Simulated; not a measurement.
# Pt2Sb2Mn2, PBE: a self-consistent calculation at fixed positions

Program: an electronic-structure code (development build), plane waves with its own PAW datasets. The cell is strained, with displaced atoms. It was generated, and needn't be a real material.

## Input

Lengths are in Å, energies in eV and positions fractional. Keys for the starting density, mixing and convergence are left out.

```yaml
crystal:
  lattice:
    - [-3.072942, -0.011753, 3.078721]
    - [3.081858, -0.058357, 3.087637]
    - [-0.046604, 6.161708, -0.070109]
  atoms:
    - { symbol: Pt, position: [0.98458, 0.504003, 0.261116] }
    - { symbol: Pt, position: [0.515064, 0.005679, 0.735908] }
    - { symbol: Sb, position: [0.040444, 0.984805, 0.007004] }
    - { symbol: Sb, position: [0.468176, 0.467877, 0.51147] }
    - { symbol: Mn, position: [0.956299, 0.063723, 0.503959] }
    - { symbol: Mn, position: [0.508299, 0.516024, 0.974369] }
kpoints:
  mp_grid: { grid: [4, 4, 3], shift: [0.0, 0.5, 0.0] }
magnetization:
  spin_polarized: false
scf:
  occupations: { method: fermi_dirac }
  lower_state_search: "off"
hamiltonian:
  pseudopotentials: { kind: paw }
  xc: pbe
basis:
  ecutwfc: 420
```

## Result

- Free energy: -45810.3564 eV per cell, -7635.0594 eV per atom (its zero depends on the PAW datasets)
- Energy extrapolated to zero smearing: -45810.0832 eV per cell
- Valence electrons: 96
- k-points at the start of the run: 24
- Spin: not polarised

Electrons near each atom are the smooth valence density's integral over a sphere (radii in Å: Pt 1.40, Sb 1.40, Mn 1.40). The spheres may overlap, only waves up to 11 Å⁻¹ are summed, and the values aren't ionic charges.

| Atom | Electrons |
|---|---|
| Pt 1 | 17.17 |
| Pt 2 | 17.30 |
| Sb 3 | 13.16 |
| Sb 4 | 13.33 |
| Mn 5 | 14.51 |
| Mn 6 | 14.29 |

Long-wave Fourier components of the smooth valence density, as its integral over the cell times exp(-iG·r), in electrons:

| h k l | d, Å | Re | Im |
|---|---|---|---|
| 0 0 1 | 6.160 | -2.66 | 2.85 |
| 0 1 0 | 4.361 | -0.77 | -4.93 |
| 1 0 0 | 4.350 | -0.58 | 1.63 |
| 0 1 -1 | 3.605 | -3.03 | -13.7 |
| 1 0 -1 | 3.562 | -2.38 | 24.2 |
| 1 0 1 | 3.544 | -2.59 | -30.6 |
| 0 1 1 | 3.515 | -1.32 | 30.4 |
| 1 1 0 | 3.083 | 16.0 | -0.19 |
| 0 0 2 | 3.080 | 16.6 | 0.34 |
| 1 -1 0 | 3.077 | 14.1 | 3.38 |
| 1 1 -1 | 2.782 | 4.03 | -6.93 |
| 1 -1 1 | 2.769 | 1.02 | -6.48 |
| 1 -1 -1 | 2.736 | 5.20 | -10.4 |
| 1 1 1 | 2.732 | -0.04 | -2.70 |

This state isn't known to be the ground state.
